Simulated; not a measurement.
# Cr10B6, r2SCAN: a self-consistent calculation at fixed positions

Program: an electronic-structure code (development build), plane waves with its own PAW datasets. The cell is strained, with displaced atoms. It was generated, and needn't be a real material.

## Input

Lengths are in Å, energies in eV and positions fractional. Keys for the starting density, mixing and convergence are left out.

```yaml
crystal:
  lattice:
    - [-0.088201, 5.316882, -0.031176]
    - [5.276237, -0.088201, 0.095571]
    - [2.503359, 2.643914, -5.200599]
  atoms:
    - { symbol: Cr, position: [0.989222, 0.998833, 0.996109] }
    - { symbol: Cr, position: [0.512685, 0.506802, 0.978906] }
    - { symbol: Cr, position: [0.7967, 0.30176, 0.721593] }
    - { symbol: Cr, position: [0.307227, 0.483505, 0.713321] }
    - { symbol: Cr, position: [0.489474, 0.984021, 0.706854] }
    - { symbol: Cr, position: [0.990749, 0.797253, 0.704232] }
    - { symbol: Cr, position: [0.690597, 0.516666, 0.286494] }
    - { symbol: Cr, position: [0.184659, 0.674766, 0.30987] }
    - { symbol: Cr, position: [0.010193, 0.168747, 0.305082] }
    - { symbol: Cr, position: [0.53847, 0.026892, 0.270266] }
    - { symbol: B, position: [0.257668, 0.263034, 0.495846] }
    - { symbol: B, position: [0.755837, 0.764323, 0.48847] }
    - { symbol: B, position: [0.885173, 0.377716, 0.005507] }
    - { symbol: B, position: [0.370765, 0.114274, 0.006138] }
    - { symbol: B, position: [0.127923, 0.62323, 0.985766] }
    - { symbol: B, position: [0.606619, 0.884806, 0.00114] }
kpoints:
  mp_grid: { grid: [4, 4, 4], shift: [0.0, 0.0, 0.5] }
magnetization:
  spin_polarized: false
scf:
  occupations: { method: gaussian, width: 0.1328 }
  lower_state_search: "off"
hamiltonian:
  pseudopotentials: { kind: paw }
  xc: r2scan
basis:
  ecutwfc: 500
```

## Result

- Free energy: -34769.2277 eV per cell, -2173.0767 eV per atom (its zero depends on the PAW datasets)
- Energy extrapolated to zero smearing: -34769.1761 eV per cell
- Valence electrons: 158
- k-points at the start of the run: 32
- Spin: not polarised

Electrons near each atom are the smooth valence density's integral over a sphere (radii in Å: Cr 1.40, B 1.15). The spheres may overlap, only waves up to 11 Å⁻¹ are summed, and the values aren't ionic charges.

| Atom | Electrons |
|---|---|
| Cr 1 | 14.51 |
| Cr 2 | 14.50 |
| Cr 3 | 14.24 |
| Cr 4 | 14.28 |
| Cr 5 | 14.19 |
| Cr 6 | 14.16 |
| Cr 7 | 14.12 |
| Cr 8 | 14.05 |
| Cr 9 | 14.10 |
| Cr 10 | 14.28 |
| B 11 | 2.97 |
| B 12 | 3.06 |
| B 13 | 3.60 |
| B 14 | 3.52 |
| B 15 | 3.51 |
| B 16 | 3.58 |

Long-wave Fourier components of the smooth valence density, as its integral over the cell times exp(-iG·r), in electrons:

| h k l | d, Å | Re | Im |
|---|---|---|---|
| 0 0 1 | 5.230 | 4.36 | 2.22 |
| 0 1 0 | 4.776 | 0.16 | 0.13 |
| 1 0 1 | 4.758 | -0.50 | 1.53 |
| 1 0 0 | 4.718 | -0.10 | 3.77 |
| 0 1 1 | 4.643 | 0.03 | -3.52 |
| 1 -1 0 | 3.806 | -2.64 | 1.05 |
| 1 1 1 | 3.682 | -2.04 | -1.22 |
| 1 -1 1 | 3.127 | 18.1 | -1.23 |
| 1 1 0 | 3.036 | 20.1 | 4.52 |
| 1 -1 -1 | 3.030 | 16.4 | 0.51 |
| 1 1 2 | 2.987 | 17.8 | 4.31 |
| 0 1 -1 | 2.956 | 1.04 | 1.14 |
| 1 0 2 | 2.930 | 3.64 | 0.58 |
| 1 0 -1 | 2.901 | -4.41 | 4.05 |

This state isn't known to be the ground state.
